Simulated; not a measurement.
# Cl2K2F8Pb, r2SCAN: a self-consistent calculation at fixed positions

Program: an electronic-structure code (development build), plane waves with its own PAW datasets. The cell is a known structure type with other elements put in, then strained and with its atoms displaced. It was generated, and needn't be a real material.

## Input

Lengths are in Å, energies in eV and positions fractional. Keys for the starting density, mixing and convergence are left out.

```yaml
crystal:
  lattice:
    - [5.59562, 0.046991, 0.003527]
    - [-2.757114, 4.741995, -0.033249]
    - [-2.779827, 1.519455, 7.042345]
  atoms:
    - { symbol: Cl, position: [0.418165, 0.591259, 0.231827] }
    - { symbol: Cl, position: [0.583785, 0.418015, 0.756337] }
    - { symbol: K, position: [0.243766, 0.778072, 0.623221] }
    - { symbol: K, position: [0.785689, 0.21495, 0.362769] }
    - { symbol: F, position: [0.343663, 0.648281, 0.000509] }
    - { symbol: F, position: [0.650899, 0.318377, 0.000819] }
    - { symbol: Pb, position: [0.980982, 0.986104, 0.978736] }
    - { symbol: F, position: [0.273353, 0.698725, 0.308592] }
    - { symbol: F, position: [0.281926, 0.24408, 0.319429] }
    - { symbol: F, position: [0.735624, 0.726949, 0.291087] }
    - { symbol: F, position: [0.759004, 0.28893, 0.708219] }
    - { symbol: F, position: [0.283771, 0.322228, 0.679704] }
    - { symbol: F, position: [0.731447, 0.73098, 0.678763] }
kpoints:
  mp_grid: { grid: [4, 4, 3], shift: [0.0, 0.0, 0.0] }
magnetization:
  spin_polarized: false
scf:
  occupations: { method: fermi_dirac }
  lower_state_search: "off"
hamiltonian:
  pseudopotentials: { kind: paw }
  xc: r2scan
basis:
  ecutwfc: 500
```

## Result

- Free energy: -23620.6349 eV per cell, -1816.9719 eV per atom (its zero depends on the PAW datasets)
- Energy extrapolated to zero smearing: -23620.5019 eV per cell
- Valence electrons: 102
- k-points at the start of the run: 26
- Spin: not polarised

Electrons near each atom are the smooth valence density's integral over a sphere (radii in Å: Cl 1.28, K 1.40, F 0.96, Pb 1.40). The spheres may overlap, only waves up to 11 Å⁻¹ are summed, and the values aren't ionic charges.

| Atom | Electrons |
|---|---|
| Cl 1 | 9.15 |
| Cl 2 | 9.53 |
| K 3 | 7.88 |
| K 4 | 7.86 |
| F 5 | 6.84 |
| F 6 | 6.81 |
| Pb 7 | 11.87 |
| F 8 | 6.93 |
| F 9 | 6.87 |
| F 10 | 6.96 |
| F 11 | 6.88 |
| F 12 | 7.05 |
| F 13 | 6.98 |

Long-wave Fourier components of the smooth valence density, as its integral over the cell times exp(-iG·r), in electrons:

| h k l | d, Å | Re | Im |
|---|---|---|---|
| 0 0 1 | 7.054 | 1.46 | 0.81 |
| 1 0 0 | 4.732 | -8.35 | 1.24 |
| 1 -1 -1 | 4.664 | -4.45 | -0.72 |
| 0 1 0 | 4.661 | -9.56 | 0.74 |
| 1 0 -1 | 4.426 | 9.62 | 1.54 |
| 1 -1 0 | 4.376 | 9.90 | 3.50 |
| 0 1 1 | 4.323 | 10.4 | -1.04 |
| 1 0 1 | 3.570 | -4.60 | 4.07 |
| 0 1 -1 | 3.564 | -3.05 | 1.44 |
| 1 -1 -2 | 3.537 | -4.04 | -1.00 |
| 0 0 2 | 3.527 | -13.9 | 0.93 |
| 1 0 -2 | 3.201 | 12.6 | -5.33 |
| 1 -1 1 | 3.184 | 14.2 | -0.17 |
| 0 1 2 | 3.144 | 18.5 | 4.42 |

This state isn't known to be the ground state.
